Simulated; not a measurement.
# F6CdTi, r2SCAN: a self-consistent calculation at fixed positions

Program: an electronic-structure code (development build), plane waves with its own PAW datasets. The cell is disordered. It was generated, and needn't be a real material.

## Input

Lengths are in Å, energies in eV and positions fractional. Keys for the starting density, mixing and convergence are left out.

```yaml
crystal:
  lattice:
    - [4.893975, 0.146535, -0.622935]
    - [-0.510359, 5.066224, -0.152686]
    - [0.174134, 0.416481, 4.947889]
  atoms:
    - { symbol: F, position: [0.597285, 0.064556, 0.748765] }
    - { symbol: F, position: [0.351578, 0.855699, 0.489339] }
    - { symbol: F, position: [0.078812, 0.567448, 0.36884] }
    - { symbol: F, position: [0.305487, 0.278908, 0.515033] }
    - { symbol: F, position: [0.69278, 0.380744, 0.486445] }
    - { symbol: F, position: [0.994031, 0.144816, 0.711567] }
    - { symbol: Cd, position: [0.912307, 0.034152, 0.208168] }
    - { symbol: Ti, position: [0.447166, 0.55187, 0.97929] }
kpoints:
  mp_grid: { grid: [4, 4, 4], shift: [0.0, 0.0, 0.0] }
magnetization:
  spin_polarized: false
scf:
  occupations: { method: fermi_dirac, width: 0.0689 }
  lower_state_search: "off"
hamiltonian:
  pseudopotentials: { kind: paw }
  xc: r2scan
basis:
  ecutwfc: 500
```

## Result

- Free energy: -15616.6204 eV per cell, -1952.0776 eV per atom (its zero depends on the PAW datasets)
- Energy extrapolated to zero smearing: -15616.5271 eV per cell
- Valence electrons: 74
- k-points at the start of the run: 36
- Spin: not polarised

Electrons near each atom are the smooth valence density's integral over a sphere (radii in Å: F 0.96, Cd 1.40, Ti 1.40). The spheres may overlap, only waves up to 11 Å⁻¹ are summed, and the values aren't ionic charges.

| Atom | Electrons |
|---|---|
| F 1 | 6.55 |
| F 2 | 6.56 |
| F 3 | 6.57 |
| F 4 | 6.54 |
| F 5 | 6.55 |
| F 6 | 6.56 |
| Cd 7 | 18.26 |
| Ti 8 | 9.98 |

Long-wave Fourier components of the smooth valence density, as the integral over the cell of the density times exp(-iG·r), in electrons:

| h k l | d, Å | Re | Im |
|---|---|---|---|
| 0 1 0 | 5.078 | 9.77 | -11.2 |
| 0 0 1 | 4.944 | -11.8 | -7.37 |
| 1 0 0 | 4.907 | 4.06 | 1.48 |
| 1 -1 0 | 3.643 | 6.49 | 15.1 |
| 1 0 -1 | 3.642 | -4.45 | 22.0 |
| 0 1 1 | 3.624 | 6.70 | 4.32 |
| 0 1 -1 | 3.466 | -4.89 | 7.96 |
| 1 1 0 | 3.424 | 20.3 | 4.62 |
| 1 0 1 | 3.343 | 1.34 | -9.38 |
| 1 -1 -1 | 3.076 | 10.5 | 17.6 |
| 1 1 -1 | 2.855 | 3.89 | 13.1 |
| 1 -1 1 | 2.808 | 15.4 | 5.62 |
| 1 1 1 | 2.777 | 15.4 | -4.76 |
| 0 2 0 | 2.539 | 15.9 | -9.27 |

This state isn't known to be the ground state.
